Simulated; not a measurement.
# Yb2Pt10, PBE: a self-consistent calculation at fixed positions

Program: an electronic-structure code (development build), plane waves with its own PAW datasets. The cell is a known structure type with other elements put in, at an estimated volume. It was generated, and needn't be a real material.

## Input

Lengths are in Å, energies in eV and positions fractional. Keys for the starting density, mixing and convergence are left out.

```yaml
crystal:
  lattice:
    - [2.63560734, 4.56500125, 4.32204076]
    - [-2.63560734, 4.56500125, 0.0]
    - [2.63560734, 4.56500125, -4.32204076]
  atoms:
    - { symbol: Yb, position: [0.0, 0.0, 0.0], spin: 1.0 }
    - { symbol: Yb, position: [0.5, 0.0, 0.5], spin: -1.0 }
    - { symbol: Pt, position: [0.0, 0.5, 0.5] }
    - { symbol: Pt, position: [0.5, 0.5, 0.0] }
    - { symbol: Pt, position: [0.0, 0.0, 0.5] }
    - { symbol: Pt, position: [0.5, 0.0, 0.0] }
    - { symbol: Pt, position: [0.25, 0.5, 0.75] }
    - { symbol: Pt, position: [0.75, 0.5, 0.25] }
    - { symbol: Pt, position: [0.16665, 0.3334, 0.16665] }
    - { symbol: Pt, position: [0.66665, 0.3334, 0.66665] }
    - { symbol: Pt, position: [0.3333, 0.6667, 0.3333] }
    - { symbol: Pt, position: [0.8333, 0.6667, 0.8333] }
kpoints:
  mp_grid: { grid: [3, 4, 3], shift: [0.5, 0.5, 0.5] }
magnetization:
  spin_polarized: true
scf:
  occupations: { method: fermi_dirac }
hamiltonian:
  pseudopotentials: { kind: paw }
  xc: pbe
basis:
  ecutwfc: 420
```

## Result

- Free energy: -152826.7141 eV per cell, -12735.5595 eV per atom (its zero depends on the PAW datasets)
- Energy extrapolated to zero smearing: -152826.4639 eV per cell
- Valence electrons: 228
- k-points at the start of the run: 12
- Spin: collinear

Electrons near each atom are the smooth valence density's integral over a sphere (radii in Å: Yb 1.40, Pt 1.40). The spheres may overlap, only waves up to 11 Å⁻¹ are summed, and the values aren't ionic charges. The spin moments are the program's own, from other spheres that don't overlap.

| Atom | Electrons | Spin moment, μB |
|---|---|---|
| Yb 1 | 21.98 | 0.12 |
| Yb 2 | 21.98 | -0.12 |
| Pt 3 | 17.26 | 0.00 |
| Pt 4 | 17.26 | 0.00 |
| Pt 5 | 17.26 | 0.00 |
| Pt 6 | 17.26 | 0.00 |
| Pt 7 | 17.27 | 0.00 |
| Pt 8 | 17.27 | 0.00 |
| Pt 9 | 17.22 | 0.00 |
| Pt 10 | 17.22 | 0.00 |
| Pt 11 | 17.22 | 0.00 |
| Pt 12 | 17.22 | 0.00 |

Long-wave Fourier components of the smooth valence density, as the integral over the cell of the density times exp(-iG·r), in electrons:

| h k l | d, Å | Re | Im |
|---|---|---|---|
| 0 1 0 | 4.565 | -17.5 | 0.01 |
| 1 0 1 | 4.565 | -17.5 | -0.01 |
| 1 1 1 | 4.565 | -17.5 | 0.00 |
| 1 0 -1 | 4.322 | 11.3 | 0.00 |
| 1 1 -1 | 3.139 | 33.6 | 0.01 |
| 0 0 2 | 3.139 | 33.6 | -0.01 |
| 1 -1 -1 | 3.139 | 33.6 | -0.01 |
| 2 0 0 | 3.139 | 33.6 | -0.01 |
| 0 1 2 | 3.139 | 33.6 | 0.00 |
| 2 1 0 | 3.139 | 33.6 | 0.00 |
| 1 -1 1 | 2.636 | 48.7 | 0.02 |
| 1 2 1 | 2.636 | 48.7 | -0.01 |
| 2 1 2 | 2.636 | 48.7 | 0.01 |
| 0 2 0 | 2.283 | 58.2 | 0.01 |

This state isn't known to be the ground state.
